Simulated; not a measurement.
# CsF6Bi, PBE: a self-consistent calculation at fixed positions

Program: an electronic-structure code (development build), plane waves with its own PAW datasets. The cell matches entry 1527499 of the Crystallography Open Database, at 1.010 times its volume per atom.

## Input

Lengths are in Å, energies in eV and positions fractional. Keys for the starting density, mixing and convergence are left out.

```yaml
crystal:
  lattice:
    - [3.97795, 2.296666, 2.767008]
    - [-3.97795, 2.296666, 2.767008]
    - [0.0, -4.593343, 2.767008]
  atoms:
    - { symbol: Cs, position: [0.5, 0.5, 0.5] }
    - { symbol: F, position: [0.716, 0.789, 0.103] }
    - { symbol: F, position: [0.103, 0.716, 0.789] }
    - { symbol: F, position: [0.789, 0.103, 0.716] }
    - { symbol: F, position: [0.284, 0.211, 0.897] }
    - { symbol: F, position: [0.897, 0.284, 0.211] }
    - { symbol: F, position: [0.211, 0.897, 0.284] }
    - { symbol: Bi, position: [0.0, 0.0, 0.0] }
kpoints:
  mp_grid: { grid: [4, 4, 4], shift: [0.5, 0.5, 0.5] }
magnetization:
  spin_polarized: false
scf:
  occupations: { method: gaussian, width: 0.0122 }
  lower_state_search: "off"
hamiltonian:
  pseudopotentials: { kind: paw }
  xc: pbe
basis:
  ecutwfc: 420
```

## Result

- Free energy: -22918.2617 eV per cell, -2864.7827 eV per atom (its zero depends on the PAW datasets)
- Energy extrapolated to zero smearing: -22918.2617 eV per cell
- Valence electrons: 66
- k-points at the start of the run: 12
- Spin: not polarised

Electrons near each atom are the smooth valence density's integral over a sphere (radii in Å: Cs 1.40, F 0.96, Bi 1.40). The spheres may overlap, only waves up to 11 Å⁻¹ are summed, and the values aren't ionic charges.

| Atom | Electrons |
|---|---|
| Cs 1 | 6.69 |
| F 2 | 6.71 |
| F 3 | 6.71 |
| F 4 | 6.71 |
| F 5 | 6.71 |
| F 6 | 6.71 |
| F 7 | 6.71 |
| Bi 8 | 13.60 |

Long-wave Fourier components of the smooth valence density, as its integral over the cell times exp(-iG·r), in electrons:

| h k l | d, Å | Re | Im |
|---|---|---|---|
| 0 0 1 | 5.302 | 16.2 | 0.00 |
| 0 1 0 | 5.302 | 16.2 | 0.00 |
| 1 0 0 | 5.302 | 16.2 | 0.00 |
| 0 1 -1 | 3.978 | 11.2 | 0.00 |
| 1 0 -1 | 3.978 | 11.2 | 0.00 |
| 1 -1 0 | 3.978 | 11.2 | 0.00 |
| 1 1 0 | 3.555 | 15.3 | 0.00 |
| 0 1 1 | 3.555 | 15.3 | 0.00 |
| 1 0 1 | 3.555 | 15.3 | 0.00 |
| 1 1 -1 | 3.182 | 11.7 | 0.00 |
| 1 -1 1 | 3.182 | 11.7 | 0.00 |
| 1 -1 -1 | 3.182 | 11.7 | 0.00 |
| 1 1 1 | 2.767 | -19.8 | 0.00 |
| 0 0 2 | 2.651 | -6.41 | 0.00 |

This state isn't known to be the ground state.
